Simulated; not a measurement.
# Ti2N2Br2, PBE: a self-consistent calculation at fixed positions

Program: an electronic-structure code (development build), plane waves with its own PAW datasets. The cell matches entry 1537489 of the Crystallography Open Database, at 0.974 times its volume per atom.

## Input

Lengths are in Å, energies in eV and positions fractional. Keys for the starting density, mixing and convergence are left out.

```yaml
crystal:
  lattice:
    - [3.892178, 0.0, 0.0]
    - [0.0, 3.319303, 0.0]
    - [0.0, 0.0, 8.258117]
  atoms:
    - { symbol: Ti, position: [0.0, 0.5, 0.08] }
    - { symbol: Ti, position: [0.5, 0.0, 0.92] }
    - { symbol: "N", position: [0.0, 0.0, 0.95] }
    - { symbol: "N", position: [0.5, 0.5, 0.05] }
    - { symbol: Br, position: [0.0, 0.0, 0.33] }
    - { symbol: Br, position: [0.5, 0.5, 0.67] }
kpoints:
  mp_grid: { grid: [5, 5, 2], shift: [0.5, 0.0, 0.5] }
magnetization:
  spin_polarized: false
scf:
  occupations: { method: fermi_dirac }
  lower_state_search: "off"
hamiltonian:
  pseudopotentials: { kind: paw }
  xc: pbe
basis:
  ecutwfc: 420
```

## Result

- Free energy: -11341.7415 eV per cell, -1890.2902 eV per atom (its zero depends on the PAW datasets)
- Energy extrapolated to zero smearing: -11341.7391 eV per cell
- Valence electrons: 48
- k-points at the start of the run: 9
- Spin: not polarised

Electrons near each atom are the smooth valence density's integral over a sphere (radii in Å: Ti 1.40, N 1.02, Br 1.40). The spheres may overlap, only waves up to 11 Å⁻¹ are summed, and the values aren't ionic charges.

| Atom | Electrons |
|---|---|
| Ti 1 | 11.77 |
| Ti 2 | 11.77 |
| N 3 | 5.07 |
| N 4 | 5.07 |
| Br 5 | 6.08 |
| Br 6 | 6.08 |

Long-wave Fourier components of the smooth valence density, as its integral over the cell times exp(-iG·r), in electrons:

| h k l | d, Å | Re | Im |
|---|---|---|---|
| 0 0 1 | 8.258 | 22.3 | 0.00 |
| 0 0 2 | 4.129 | 11.4 | 0.00 |
| 1 0 1 | 3.521 | 0.00 | -11.8 |
| 1 0 -1 | 3.521 | 0.00 | 11.8 |
| 0 1 1 | 3.080 | 0.00 | 3.94 |
| 0 1 -1 | 3.080 | 0.00 | -3.94 |
| 1 0 2 | 2.832 | 0.00 | -3.58 |
| 1 0 -2 | 2.832 | 0.00 | 3.58 |
| 0 0 3 | 2.753 | 9.59 | 0.00 |
| 0 1 2 | 2.587 | 0.00 | 17.7 |
| 0 1 -2 | 2.587 | 0.00 | -17.7 |
| 1 1 0 | 2.526 | -2.65 | 0.00 |
| 1 -1 0 | 2.526 | -2.65 | 0.00 |
| 1 1 1 | 2.415 | -6.69 | 0.00 |

This state isn't known to be the ground state.
